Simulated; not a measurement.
# F2O2I2Be4, a composed functional: a self-consistent calculation at fixed positions

Program: an electronic-structure code (development build), plane waves with its own PAW datasets. The cell is a known structure type with other elements put in, at an estimated volume. It was generated, and needn't be a real material.

## Input

Lengths are in Å, energies in eV and positions fractional. Keys for the starting density, mixing and convergence are left out.

```yaml
crystal:
  lattice:
    - [-5.236439, 0.0, 0.0]
    - [0.0, -5.213498, 0.0]
    - [0.0, 2.606749, 5.708365]
  atoms:
    - { symbol: F, position: [0.5, 0.25, 0.5] }
    - { symbol: F, position: [0.5, 0.75, 0.5] }
    - { symbol: O, position: [0.0, 0.25, 0.5] }
    - { symbol: O, position: [0.0, 0.75, 0.5] }
    - { symbol: I, position: [0.7773, 0.25, 0.0] }
    - { symbol: I, position: [0.2227, 0.75, 0.0] }
    - { symbol: Be, position: [0.77954, 0.89651, 0.29302] }
    - { symbol: Be, position: [0.22046, 0.39651, 0.29302] }
    - { symbol: Be, position: [0.77954, 0.60349, 0.70698] }
    - { symbol: Be, position: [0.22046, 0.10349, 0.70698] }
kpoints:
  mp_grid: { grid: [2, 2, 2], shift: [0, 0, 0] }
magnetization:
  spin_polarized: false
scf:
  occupations: { method: gaussian, width: 0.0822 }
hamiltonian:
  pseudopotentials: { kind: paw }
  xc:
    exchange: pbe
    correlation: pbe
    exx: [{ coeff: 0.163, omega: 0.567 }, { coeff: 0.066 }]
basis:
  ecutwfc: 420
```

## Result

The hybrid ran on the mesh above. Its free energy and density were then corrected to a 4×4×3 mesh, by adding the change that a PBE run showed between the two meshes.

- Free energy: -18148.7372 eV per cell, -1814.8737 eV per atom (its zero depends on the PAW datasets)
- Valence electrons: 68
- k-points at the start of the run: 6
- Spin: not polarised

Electrons near each atom are the smooth valence density's integral over a sphere (radii in Å: F 0.96, O 0.95, I 1.40, Be 1.31). The spheres may overlap, only waves up to 11 Å⁻¹ are summed, and the values aren't ionic charges.

| Atom | Electrons |
|---|---|
| F 1 | 6.65 |
| F 2 | 6.65 |
| O 3 | 5.50 |
| O 4 | 5.50 |
| I 5 | 15.08 |
| I 6 | 15.08 |
| Be 7 | 1.14 |
| Be 8 | 1.14 |
| Be 9 | 1.14 |
| Be 10 | 1.14 |

Long-wave Fourier components of the smooth valence density, as its integral over the cell times exp(-iG·r), in electrons:

| h k l | d, Å | Re | Im |
|---|---|---|---|
| 0 0 1 | 5.708 | 2.77 | 0.00 |
| 1 0 0 | 5.236 | 3.83 | 0.00 |
| 1 0 1 | 3.859 | 5.91 | 0.00 |
| 1 0 -1 | 3.859 | 5.91 | 0.00 |
| 1 1 0 | 3.515 | 21.3 | 0.00 |
| 1 1 -1 | 3.515 | 21.3 | 0.00 |
| 1 -1 0 | 3.515 | -21.3 | 0.00 |
| 1 -1 1 | 3.515 | -21.3 | 0.00 |
| 0 0 2 | 2.854 | 38.0 | 0.00 |
| 1 1 1 | 2.651 | 18.3 | 0.00 |
| 1 1 -2 | 2.651 | 18.3 | 0.00 |
| 1 -1 2 | 2.651 | -18.3 | 0.00 |
| 1 -1 -1 | 2.651 | -18.3 | 0.00 |
| 2 0 0 | 2.618 | 0.95 | 0.00 |

This state isn't known to be the ground state.
